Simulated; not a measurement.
# Yb2P2O8, PBE: a self-consistent calculation at fixed positions

Program: an electronic-structure code (development build), plane waves with its own PAW datasets. The cell is a known structure type with other elements put in, then strained and with its atoms displaced. It was generated, and needn't be a real material.

## Input

Lengths are in Å, energies in eV and positions fractional. Keys for the starting density, mixing and convergence are left out.

```yaml
crystal:
  lattice:
    - [-3.184627, 3.533304, 3.00213]
    - [3.233058, -3.529071, 3.052608]
    - [3.211437, 3.555881, -2.997295]
  atoms:
    - { symbol: Yb, position: [0.894087, 0.128894, 0.750118] }
    - { symbol: Yb, position: [0.149359, 0.894626, 0.257794] }
    - { symbol: P, position: [0.615136, 0.386034, 0.265123] }
    - { symbol: P, position: [0.38796, 0.61376, 0.759888] }
    - { symbol: O, position: [0.293671, 0.227383, 0.083658] }
    - { symbol: O, position: [0.228375, 0.64819, 0.928262] }
    - { symbol: O, position: [0.636576, 0.226214, 0.419949] }
    - { symbol: O, position: [0.188168, 0.2667, 0.562561] }
    - { symbol: O, position: [0.692394, 0.768847, 0.916458] }
    - { symbol: O, position: [0.758578, 0.696169, 0.418619] }
    - { symbol: O, position: [0.344083, 0.791926, 0.566648] }
    - { symbol: O, position: [0.78355, 0.35928, 0.091808] }
kpoints:
  mp_grid: { grid: [4, 4, 4], shift: [0.5, 0.0, 0.0] }
magnetization:
  spin_polarized: false
scf:
  occupations: { method: fermi_dirac }
  lower_state_search: "off"
hamiltonian:
  pseudopotentials: { kind: paw }
  xc: pbe
basis:
  ecutwfc: 420
```

## Result

- Free energy: -33650.4272 eV per cell, -2804.2023 eV per atom (its zero depends on the PAW datasets)
- Energy extrapolated to zero smearing: -33650.1313 eV per cell
- Valence electrons: 106
- k-points at the start of the run: 32
- Spin: not polarised

Electrons near each atom are the smooth valence density's integral over a sphere (radii in Å: Yb 1.40, P 1.39, O 0.95). The spheres may overlap, only waves up to 11 Å⁻¹ are summed, and the values aren't ionic charges.

| Atom | Electrons |
|---|---|
| Yb 1 | 22.08 |
| Yb 2 | 22.17 |
| P 3 | 11.27 |
| P 4 | 9.90 |
| O 5 | 5.95 |
| O 6 | 6.05 |
| O 7 | 5.98 |
| O 8 | 5.99 |
| O 9 | 6.02 |
| O 10 | 6.13 |
| O 11 | 5.68 |
| O 12 | 5.95 |

Long-wave Fourier components of the smooth valence density, as its integral over the cell times exp(-iG·r), in electrons:

| h k l | d, Å | Re | Im |
|---|---|---|---|
| 0 0 1 | 4.787 | -1.69 | -1.62 |
| 1 -1 0 | 4.750 | 2.30 | -0.34 |
| 1 0 0 | 4.607 | 17.0 | -3.90 |
| 0 1 -1 | 4.601 | -18.1 | 1.14 |
| 0 1 0 | 4.449 | 19.3 | -2.41 |
| 1 0 -1 | 4.376 | 17.6 | -3.97 |
| 1 -1 1 | 3.545 | -47.7 | 4.33 |
| 1 -1 -1 | 3.222 | 45.1 | -0.19 |
| 1 1 -1 | 3.027 | 1.04 | 1.44 |
| 1 0 1 | 2.781 | -12.4 | 3.88 |
| 1 -2 1 | 2.764 | -12.0 | -1.18 |
| 0 1 -2 | 2.760 | -9.32 | 2.10 |
| 2 -1 0 | 2.748 | -10.4 | 6.17 |
| 0 1 1 | 2.663 | 7.33 | -0.15 |

This state isn't known to be the ground state.
